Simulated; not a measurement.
# TbO2, PBE +U: a self-consistent calculation at fixed positions

Program: an electronic-structure code (development build), plane waves with its own PAW datasets. The cell is a known structure type with other elements put in, at an estimated volume. It was generated, and needn't be a real material.

## Input

Lengths are in Å, energies in eV and positions fractional. Keys for the starting density, mixing and convergence are left out.

```yaml
crystal:
  lattice:
    - [0.0, 2.5741936, 2.5741936]
    - [2.5741936, 0.0, 2.5741936]
    - [2.5741936, 2.5741936, 0.0]
  atoms:
    - { symbol: Tb, position: [0.0, 0.0, 0.0], spin: 7.0 }
    - { symbol: O, position: [0.25, 0.25, 0.25] }
    - { symbol: O, position: [0.75, 0.75, 0.75] }
kpoints:
  mp_grid: { grid: [6, 6, 6], shift: [0.0, 0.0, 0.0] }
magnetization:
  spin_polarized: true
scf:
  occupations: { method: fermi_dirac, width: 0.0109 }
hamiltonian:
  pseudopotentials: { kind: paw }
  xc: pbe
  hubbard:
    projectors: all-electron-ortho-atomic
    sites: [{ species: Tb, l: f, u_eff: 7.14 }]
basis:
  ecutwfc: 420
```

## Result

- Free energy: -11080.5427 eV per cell, -3693.5142 eV per atom (its zero depends on the PAW datasets)
- Energy extrapolated to zero smearing: -11080.5425 eV per cell
- Valence electrons: 31
- k-points at the start of the run: 16
- Spin: collinear
- Total spin moment of the cell: about 6.8 μB

Electrons near each atom are the smooth valence density's integral over a sphere (radii in Å: Tb 1.40, O 0.95). The spheres may overlap, only waves up to 11 Å⁻¹ are summed, and the values aren't ionic charges. The spin moments are the program's own, from other spheres that don't overlap.

| Atom | Electrons | Spin moment, μB |
|---|---|---|
| Tb 1 | 17.02 | 6.37 |
| O 2 | 5.77 | 0.17 |
| O 3 | 5.77 | 0.17 |

Eigenvalues of the Hubbard occupation matrices (spin up; spin down):

- Tb 1 4f: 1.00 1.00 1.00 1.00 1.00 1.00 1.00; 0.01 0.01 0.01 0.02 0.02 0.02 0.52

Long-wave Fourier components of the smooth valence density, as its integral over the cell times exp(-iG·r), in electrons:

| h k l | d, Å | Re | Im |
|---|---|---|---|
| 0 0 1 | 2.972 | 11.3 | 0.00 |
| 0 1 0 | 2.972 | 11.3 | 0.00 |
| 1 0 0 | 2.972 | 11.3 | 0.00 |
| 1 1 1 | 2.972 | 11.3 | 0.00 |
| 0 1 1 | 2.574 | 1.83 | 0.00 |
| 1 0 1 | 2.574 | 1.83 | 0.00 |
| 1 1 0 | 2.574 | 1.83 | 0.00 |
| 0 1 -1 | 1.820 | 11.8 | 0.00 |
| 1 0 -1 | 1.820 | 11.8 | 0.00 |
| 1 1 2 | 1.820 | 11.8 | 0.00 |
| 1 2 1 | 1.820 | 11.8 | 0.00 |
| 1 -1 0 | 1.820 | 11.8 | 0.00 |
| 2 1 1 | 1.820 | 11.8 | 0.00 |
| 0 1 2 | 1.552 | 4.81 | 0.00 |

This state isn't known to be the ground state. An open f shell has many self-consistent states, and a run often ends in a higher one.
